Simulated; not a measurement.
# BaTiO3, r2SCAN: a self-consistent calculation at fixed positions

Program: an electronic-structure code (development build), plane waves with its own PAW datasets. The cell matches entry 9016084 of the Crystallography Open Database, at 1.004 times its volume per atom.

## Input

Lengths are in Å, energies in eV and positions fractional. Keys for the starting density, mixing and convergence are left out.

```yaml
crystal:
  lattice:
    - [-3.98918262, 0.0, 0.0]
    - [0.0, -2.8406693, 2.84943046]
    - [0.0, 2.8406693, 2.84943046]
  atoms:
    - { symbol: Ba, position: [0.0, 0.0, 0.0] }
    - { symbol: Ti, position: [0.5, 0.5079, 0.5079] }
    - { symbol: O, position: [0.0, 0.4921, 0.4921] }
    - { symbol: O, position: [0.5, 0.99371, 0.50251] }
    - { symbol: O, position: [0.5, 0.50251, 0.99371] }
kpoints:
  mp_grid: { grid: [5, 5, 5], shift: [0.0, 0.5, 0.5] }
magnetization:
  spin_polarized: false
scf:
  occupations: { method: fermi_dirac, width: 0.1 }
hamiltonian:
  pseudopotentials: { kind: paw }
  xc: r2scan
basis:
  ecutwfc: 500
```

## Result

- Free energy: -10183.7936 eV per cell, -2036.7587 eV per atom (its zero depends on the PAW datasets)
- Energy extrapolated to zero smearing: -10183.7936 eV per cell
- Valence electrons: 40
- k-points at the start of the run: 27
- Spin: not polarised

Electrons near each atom are the smooth valence density's integral over a sphere (radii in Å: Ba 1.40, Ti 1.40, O 0.95). The spheres may overlap, only waves up to 11 Å⁻¹ are summed, and the values aren't ionic charges.

| Atom | Electrons |
|---|---|
| Ba 1 | 7.44 |
| Ti 2 | 11.61 |
| O 3 | 5.74 |
| O 4 | 5.74 |
| O 5 | 5.74 |

Long-wave Fourier components of the smooth valence density, as its integral over the cell times exp(-iG·r), in electrons:

| h k l | d, Å | Re | Im |
|---|---|---|---|
| 0 0 1 | 4.024 | -8.51 | 0.47 |
| 0 1 0 | 4.024 | -8.51 | 0.47 |
| 1 0 0 | 3.989 | -8.52 | 0.00 |
| 0 1 1 | 2.849 | 5.47 | -0.47 |
| 0 1 -1 | 2.841 | 5.51 | 0.00 |
| 1 0 1 | 2.833 | 5.48 | -0.81 |
| 1 0 -1 | 2.833 | 5.48 | 0.81 |
| 1 1 0 | 2.833 | 5.48 | -0.81 |
| 1 -1 0 | 2.833 | 5.48 | 0.81 |
| 1 1 1 | 2.319 | 7.16 | 1.12 |
| 1 -1 -1 | 2.319 | 7.16 | -1.12 |
| 1 1 -1 | 2.314 | 7.11 | 0.00 |
| 1 -1 1 | 2.314 | 7.11 | 0.00 |
| 0 0 2 | 2.012 | 14.9 | -0.01 |

This state isn't known to be the ground state.
